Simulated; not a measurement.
# GaPCs2S4, a composed functional: a self-consistent calculation at fixed positions

Program: an electronic-structure code (development build), plane waves with its own PAW datasets. The cell is a crystal's, with a point defect. It was generated, and needn't be a real material.

## Input

Lengths are in Å, energies in eV and positions fractional. Keys for the starting density, mixing and convergence are left out.

```yaml
crystal:
  lattice:
    - [3.896366, 6.174824, 0.069051]
    - [3.740273, -6.079918, -0.081794]
    - [2.381402, -0.037634, -5.507678]
  atoms:
    - { symbol: Ga, position: [0.956159, 0.014426, 0.786082] }
    - { symbol: P, position: [0.024573, 0.030487, 0.205164] }
    - { symbol: Cs, position: [0.350567, 0.623008, 0.707754] }
    - { symbol: Cs, position: [0.636396, 0.330084, 0.283125] }
    - { symbol: S, position: [0.316039, 0.096289, 0.842593] }
    - { symbol: S, position: [0.905419, 0.724044, 0.604272] }
    - { symbol: S, position: [0.683008, 0.907446, 0.0925] }
    - { symbol: S, position: [0.057612, 0.310775, 0.363513] }
kpoints:
  mp_grid: { grid: [2, 2, 2], shift: [0, 0, 0] }
magnetization:
  spin_polarized: false
scf:
  occupations: { method: fermi_dirac }
hamiltonian:
  pseudopotentials: { kind: paw }
  xc:
    exchange: pbe
    correlation: pbe
    exx: { coeff: 0.278, omega: 0.32 }
basis:
  ecutwfc: 420
```

## Result

The hybrid ran on the mesh above. Its free energy and density were then corrected to a 3×3×3 mesh, by adding the change that a PBE run showed between the two meshes.

- Free energy: -19506.7284 eV per cell, -2438.3410 eV per atom (its zero depends on the PAW datasets)
- Valence electrons: 60
- k-points at the start of the run: 8
- Spin: not polarised

Electrons near each atom are the smooth valence density's integral over a sphere (radii in Å: Ga 1.40, P 1.39, Cs 1.40, S 1.32). The spheres may overlap, only waves up to 11 Å⁻¹ are summed, and the values aren't ionic charges.

| Atom | Electrons |
|---|---|
| Ga 1 | 12.08 |
| P 2 | 4.12 |
| Cs 3 | 6.70 |
| Cs 4 | 6.70 |
| S 5 | 5.20 |
| S 6 | 5.19 |
| S 7 | 5.35 |
| S 8 | 5.24 |

Long-wave Fourier components of the smooth valence density, as its integral over the cell times exp(-iG·r), in electrons:

| h k l | d, Å | Re | Im |
|---|---|---|---|
| 1 0 0 | 6.167 | 11.4 | 3.23 |
| 1 -1 0 | 6.125 | 15.1 | 4.98 |
| 0 1 0 | 5.994 | 12.8 | -2.69 |
| 0 0 1 | 5.502 | 0.28 | 8.26 |
| 1 0 1 | 5.041 | 4.98 | 7.21 |
| 0 1 1 | 5.036 | 1.10 | 7.69 |
| 1 -1 -1 | 4.144 | 5.00 | -7.26 |
| 1 -1 1 | 4.044 | 1.21 | 11.1 |
| 1 1 1 | 3.696 | -3.03 | 6.86 |
| 2 -1 0 | 3.579 | 14.6 | 6.46 |
| 1 0 -1 | 3.551 | -7.83 | -5.33 |
| 1 1 0 | 3.501 | 9.25 | 2.64 |
| 0 1 -1 | 3.486 | 16.3 | -8.31 |
| 1 -2 0 | 3.478 | 15.9 | 0.88 |

This state isn't known to be the ground state.
